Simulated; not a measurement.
# Ag2Co2S4, HSE06: a self-consistent calculation at fixed positions

Program: an electronic-structure code (development build), plane waves with its own PAW datasets. The cell is a known structure type with other elements put in, at an estimated volume. It was generated, and needn't be a real material.

## Input

Lengths are in Å, energies in eV and positions fractional. Keys for the starting density, mixing and convergence are left out.

```yaml
crystal:
  lattice:
    - [0.0, 5.01096741, 0.0]
    - [5.01096741, 0.0, 0.0]
    - [2.50548321, 2.50548321, -5.52132596]
  atoms:
    - { symbol: Ag, position: [0.02, 0.02, 0.96] }
    - { symbol: Ag, position: [0.77, 0.27, 0.46] }
    - { symbol: Co, position: [0.52, 0.52, 0.96] }
    - { symbol: Co, position: [0.27, 0.77, 0.46] }
    - { symbol: S, position: [0.21, 0.21, 0.58] }
    - { symbol: S, position: [0.96, 0.46, 0.08] }
    - { symbol: S, position: [0.75, 0.75, 0.5] }
    - { symbol: S, position: [0.5, 0.0, 0.0] }
kpoints:
  mp_grid: { grid: [2, 2, 2], shift: [0, 0, 0] }
magnetization:
  spin_polarized: false
scf:
  occupations: { method: fermi_dirac }
hamiltonian:
  pseudopotentials: { kind: paw }
  xc: hse06
basis:
  ecutwfc: 420
```

## Result

The hybrid ran on the mesh above. Its free energy and density were then corrected to a 4×4×3 mesh, by adding the change that a PBE run showed between the two meshes.

- Free energy: -29041.4513 eV per cell, -3630.1814 eV per atom (its zero depends on the PAW datasets)
- Valence electrons: 96
- k-points at the start of the run: 4
- Spin: not polarised

Electrons near each atom are the smooth valence density's integral over a sphere (radii in Å: Ag 1.40, Co 1.39, S 1.32). The spheres may overlap, only waves up to 11 Å⁻¹ are summed, and the values aren't ionic charges.

| Atom | Electrons |
|---|---|
| Ag 1 | 18.44 |
| Ag 2 | 18.44 |
| Co 3 | 16.10 |
| Co 4 | 16.10 |
| S 5 | 5.57 |
| S 6 | 5.57 |
| S 7 | 5.30 |
| S 8 | 5.30 |

Long-wave Fourier components of the smooth valence density, as its integral over the cell times exp(-iG·r), in electrons:

| h k l | d, Å | Re | Im |
|---|---|---|---|
| 0 1 0 | 4.563 | 2.04 | -2.11 |
| 0 1 1 | 4.563 | 2.04 | 2.11 |
| 1 0 0 | 4.563 | 2.11 | 2.04 |
| 1 0 1 | 4.563 | 2.11 | -2.04 |
| 1 1 2 | 2.982 | 38.8 | 15.1 |
| 1 1 0 | 2.982 | 38.8 | -15.1 |
| 1 -1 1 | 2.982 | 38.8 | 15.1 |
| 1 -1 -1 | 2.982 | 38.8 | -15.1 |
| 0 1 2 | 2.966 | -0.98 | 2.31 |
| 0 1 -1 | 2.966 | -0.98 | -2.31 |
| 1 0 2 | 2.966 | -2.31 | -0.98 |
| 1 0 -1 | 2.966 | -2.31 | 0.98 |
| 0 0 2 | 2.761 | 48.4 | 19.3 |
| 0 2 1 | 2.506 | 51.3 | 0.00 |

This state isn't known to be the ground state.
